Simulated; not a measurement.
# Hg4P4K2As2Sn2, BLYP: a self-consistent calculation at fixed positions

Program: an electronic-structure code (development build), plane waves with its own PAW datasets. The cell is a stack of two films. It was generated, and needn't be a real material.

## Input

Lengths are in Å, energies in eV and positions fractional. Keys for the starting density, mixing and convergence are left out.

```yaml
crystal:
  lattice:
    - [4.229788, -0.114627, -0.027684]
    - [-2.214164, 3.695, 0.069162]
    - [-0.180516, 0.416531, 25.377366]
  atoms:
    - { symbol: Hg, position: [0.67926, 0.065054, 0.026893] }
    - { symbol: Hg, position: [0.360859, 0.462139, 0.150396] }
    - { symbol: Hg, position: [0.997708, 0.712709, 0.275974] }
    - { symbol: Hg, position: [0.772572, 0.169825, 0.369673] }
    - { symbol: P, position: [0.027315, 0.750703, 0.090432] }
    - { symbol: P, position: [0.786311, 0.166235, 0.213015] }
    - { symbol: P, position: [0.374956, 0.470027, 0.331997] }
    - { symbol: P, position: [0.086645, 0.797306, 0.442334] }
    - { symbol: K, position: [0.645319, 0.401848, 0.94537] }
    - { symbol: K, position: [0.892267, 0.995505, 0.70162] }
    - { symbol: As, position: [0.611618, 0.377324, 0.787726] }
    - { symbol: As, position: [0.864146, 0.967354, 0.545601] }
    - { symbol: Sn, position: [0.214684, 0.680078, 0.584597] }
    - { symbol: Sn, position: [0.224157, 0.651367, 0.846434] }
kpoints:
  mp_grid: { grid: [5, 5, 1], shift: [0.0, 0.5, 0.0] }
magnetization:
  spin_polarized: false
scf:
  occupations: { method: fermi_dirac, width: 0.0368 }
  lower_state_search: "off"
hamiltonian:
  pseudopotentials: { kind: paw }
  xc: blyp
basis:
  ecutwfc: 420
```

## Result

- Free energy: -83298.7560 eV per cell, -5949.9111 eV per atom (its zero depends on the PAW datasets)
- Energy extrapolated to zero smearing: -83298.7399 eV per cell
- Valence electrons: 176
- k-points at the start of the run: 13
- Spin: not polarised

Electrons near each atom are the smooth valence density's integral over a sphere (radii in Å: Hg 1.40, P 1.39, K 1.40, As 1.40, Sn 1.40). The spheres may overlap, only waves up to 11 Å⁻¹ are summed, and the values aren't ionic charges.

| Atom | Electrons |
|---|---|
| Hg 1 | 18.62 |
| Hg 2 | 18.53 |
| Hg 3 | 18.60 |
| Hg 4 | 18.66 |
| P 5 | 4.13 |
| P 6 | 4.16 |
| P 7 | 4.46 |
| P 8 | 3.87 |
| K 9 | 7.98 |
| K 10 | 7.85 |
| As 11 | 14.00 |
| As 12 | 14.05 |
| Sn 13 | 12.33 |
| Sn 14 | 12.20 |

Long-wave Fourier components of the smooth valence density, as its integral over the cell times exp(-iG·r), in electrons:

| h k l | d, Å | Re | Im |
|---|---|---|---|
| 0 0 1 | 25.367 | 3.52 | -18.4 |
| 0 0 2 | 12.683 | -7.89 | 1.61 |
| 0 0 3 | 8.456 | 0.62 | 3.03 |
| 0 0 4 | 6.342 | -3.29 | -40.2 |
| 0 0 5 | 5.073 | 21.2 | 22.2 |
| 0 0 6 | 4.228 | 7.07 | -10.9 |
| 1 -1 0 | 3.741 | -17.7 | 10.6 |
| 1 -1 -1 | 3.716 | -8.21 | -5.44 |
| 1 -1 1 | 3.687 | 1.53 | -3.95 |
| 0 1 0 | 3.632 | -3.23 | 1.98 |
| 0 0 7 | 3.624 | 27.0 | 10.6 |
| 1 -1 -2 | 3.615 | -27.1 | 45.7 |
| 0 1 1 | 3.611 | -19.0 | -11.3 |
| 0 1 -1 | 3.580 | -14.7 | -12.3 |

This state isn't known to be the ground state.
